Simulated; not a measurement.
# Mg4Te8, r2SCAN: a self-consistent calculation at fixed positions

Program: an electronic-structure code (development build), plane waves with its own PAW datasets. The cell is strained, with displaced atoms. It was generated, and needn't be a real material.

## Input

Lengths are in Å, energies in eV and positions fractional. Keys for the starting density, mixing and convergence are left out.

```yaml
crystal:
  lattice:
    - [7.088148, -0.000297, 0.000588]
    - [-0.000297, 7.088686, 0.000294]
    - [0.000588, 0.000294, 7.087975]
  atoms:
    - { symbol: Mg, position: [0.036146, 0.994907, 0.017456] }
    - { symbol: Mg, position: [0.483976, 0.985643, 0.497756] }
    - { symbol: Mg, position: [0.506093, 0.506006, 0.968698] }
    - { symbol: Mg, position: [0.981079, 0.49337, 0.463966] }
    - { symbol: Te, position: [0.375824, 0.418769, 0.382847] }
    - { symbol: Te, position: [0.170065, 0.593752, 0.881031] }
    - { symbol: Te, position: [0.904913, 0.109876, 0.617802] }
    - { symbol: Te, position: [0.612416, 0.856673, 0.075166] }
    - { symbol: Te, position: [0.615029, 0.648218, 0.654194] }
    - { symbol: Te, position: [0.877147, 0.406137, 0.114703] }
    - { symbol: Te, position: [0.1281, 0.854484, 0.410248] }
    - { symbol: Te, position: [0.381552, 0.145601, 0.864999] }
kpoints:
  mp_grid: { grid: [3, 3, 3], shift: [0.5, 0.5, 0.5] }
magnetization:
  spin_polarized: false
scf:
  occupations: { method: fermi_dirac }
  lower_state_search: "off"
hamiltonian:
  pseudopotentials: { kind: paw }
  xc: r2scan
basis:
  ecutwfc: 500
```

## Result

- Free energy: -63670.4269 eV per cell, -5305.8689 eV per atom (its zero depends on the PAW datasets)
- Energy extrapolated to zero smearing: -63670.4249 eV per cell
- Valence electrons: 168
- k-points at the start of the run: 14
- Spin: not polarised

Electrons near each atom are the smooth valence density's integral over a sphere (radii in Å: Mg 1.40, Te 1.40). The spheres may overlap, only waves up to 11 Å⁻¹ are summed, and the values aren't ionic charges.

| Atom | Electrons |
|---|---|
| Mg 1 | 8.68 |
| Mg 2 | 8.78 |
| Mg 3 | 9.22 |
| Mg 4 | 8.89 |
| Te 5 | 14.07 |
| Te 6 | 14.13 |
| Te 7 | 14.10 |
| Te 8 | 14.09 |
| Te 9 | 14.15 |
| Te 10 | 14.12 |
| Te 11 | 14.16 |
| Te 12 | 14.11 |

Long-wave Fourier components of the smooth valence density, as its integral over the cell times exp(-iG·r), in electrons:

| h k l | d, Å | Re | Im |
|---|---|---|---|
| 0 1 0 | 7.089 | -7.52 | 7.64 |
| 1 0 0 | 7.088 | -3.71 | -7.40 |
| 0 0 1 | 7.088 | 2.11 | 7.31 |
| 1 -1 0 | 5.013 | 4.00 | 6.56 |
| 1 0 1 | 5.012 | -5.69 | -5.38 |
| 0 1 1 | 5.012 | -4.18 | 3.56 |
| 1 1 0 | 5.012 | 1.37 | -5.49 |
| 0 1 -1 | 5.012 | -5.81 | -6.43 |
| 1 0 -1 | 5.012 | -7.60 | 11.1 |
| 1 -1 1 | 4.093 | -4.90 | 10.3 |
| 1 1 1 | 4.093 | -7.96 | -2.06 |
| 1 -1 -1 | 4.092 | 5.14 | -7.21 |
| 1 1 -1 | 4.092 | -8.42 | -2.26 |
| 0 2 0 | 3.544 | 34.7 | 0.67 |

This state isn't known to be the ground state.
